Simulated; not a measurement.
# NaTl4P3, a composed functional: a self-consistent calculation at fixed positions

Program: an electronic-structure code (development build), plane waves with its own PAW datasets. The cell is a known structure type with other elements put in, at an estimated volume. It was generated, and needn't be a real material.

## Input

Lengths are in Å, energies in eV and positions fractional. Keys for the starting density, mixing and convergence are left out.

```yaml
crystal:
  lattice:
    - [2.327285, 4.030968, 0.0]
    - [-2.327285, 4.030968, 0.0]
    - [0.0, -2.687312, 12.227907]
  atoms:
    - { symbol: Na, position: [0.5, 0.5, 0.5] }
    - { symbol: Tl, position: [0.09206, 0.09206, 0.27618] }
    - { symbol: Tl, position: [0.90794, 0.90794, 0.72382] }
    - { symbol: Tl, position: [0.3006, 0.3006, 0.9018] }
    - { symbol: Tl, position: [0.6994, 0.6994, 0.0982] }
    - { symbol: P, position: [0.22599, 0.22599, 0.67797] }
    - { symbol: P, position: [0.77401, 0.77401, 0.32203] }
    - { symbol: P, position: [0.0, 0.0, 0.0] }
kpoints:
  mp_grid: { grid: [3, 3, 1], shift: [0, 0, 0] }
magnetization:
  spin_polarized: false
scf:
  occupations: { method: fermi_dirac }
hamiltonian:
  pseudopotentials: { kind: paw }
  xc: { preset: r2scan0, exx: 0.345 }
basis:
  ecutwfc: 500
```

## Result

The hybrid ran on the mesh above. Its free energy and density were then corrected to a 5×5×2 mesh, by adding the change that an r2SCAN run showed between the two meshes.

- Free energy: -49582.5738 eV per cell, -6197.8217 eV per atom (its zero depends on the PAW datasets)
- Valence electrons: 76
- k-points at the start of the run: 4
- Spin: not polarised

Electrons near each atom are the smooth valence density's integral over a sphere (radii in Å: Na 1.40, Tl 1.40, P 1.39). The spheres may overlap, only waves up to 11 Å⁻¹ are summed, and the values aren't ionic charges.

| Atom | Electrons |
|---|---|
| Na 1 | 8.12 |
| Tl 2 | 11.29 |
| Tl 3 | 11.29 |
| Tl 4 | 11.27 |
| Tl 5 | 11.27 |
| P 6 | 4.29 |
| P 7 | 4.29 |
| P 8 | 4.18 |

Long-wave Fourier components of the smooth valence density, as its integral over the cell times exp(-iG·r), in electrons:

| h k l | d, Å | Re | Im |
|---|---|---|---|
| 0 0 1 | 12.228 | 8.06 | 0.00 |
| 0 0 2 | 6.114 | -6.32 | 0.00 |
| 0 0 3 | 4.076 | 4.96 | 0.00 |
| 0 1 0 | 4.007 | 5.72 | 0.00 |
| 1 0 0 | 4.007 | 5.72 | 0.00 |
| 1 1 -1 | 4.007 | 5.69 | 0.00 |
| 0 1 -1 | 3.937 | -2.37 | 0.00 |
| 1 0 -1 | 3.937 | -2.37 | 0.00 |
| 1 1 0 | 3.937 | -2.40 | 0.00 |
| 1 1 -2 | 3.690 | 7.57 | 0.00 |
| 0 1 1 | 3.690 | 7.57 | 0.00 |
| 1 0 1 | 3.690 | 7.57 | 0.00 |
| 0 1 -2 | 3.533 | -33.1 | 0.00 |
| 1 0 -2 | 3.533 | -33.1 | 0.00 |

This state isn't known to be the ground state.
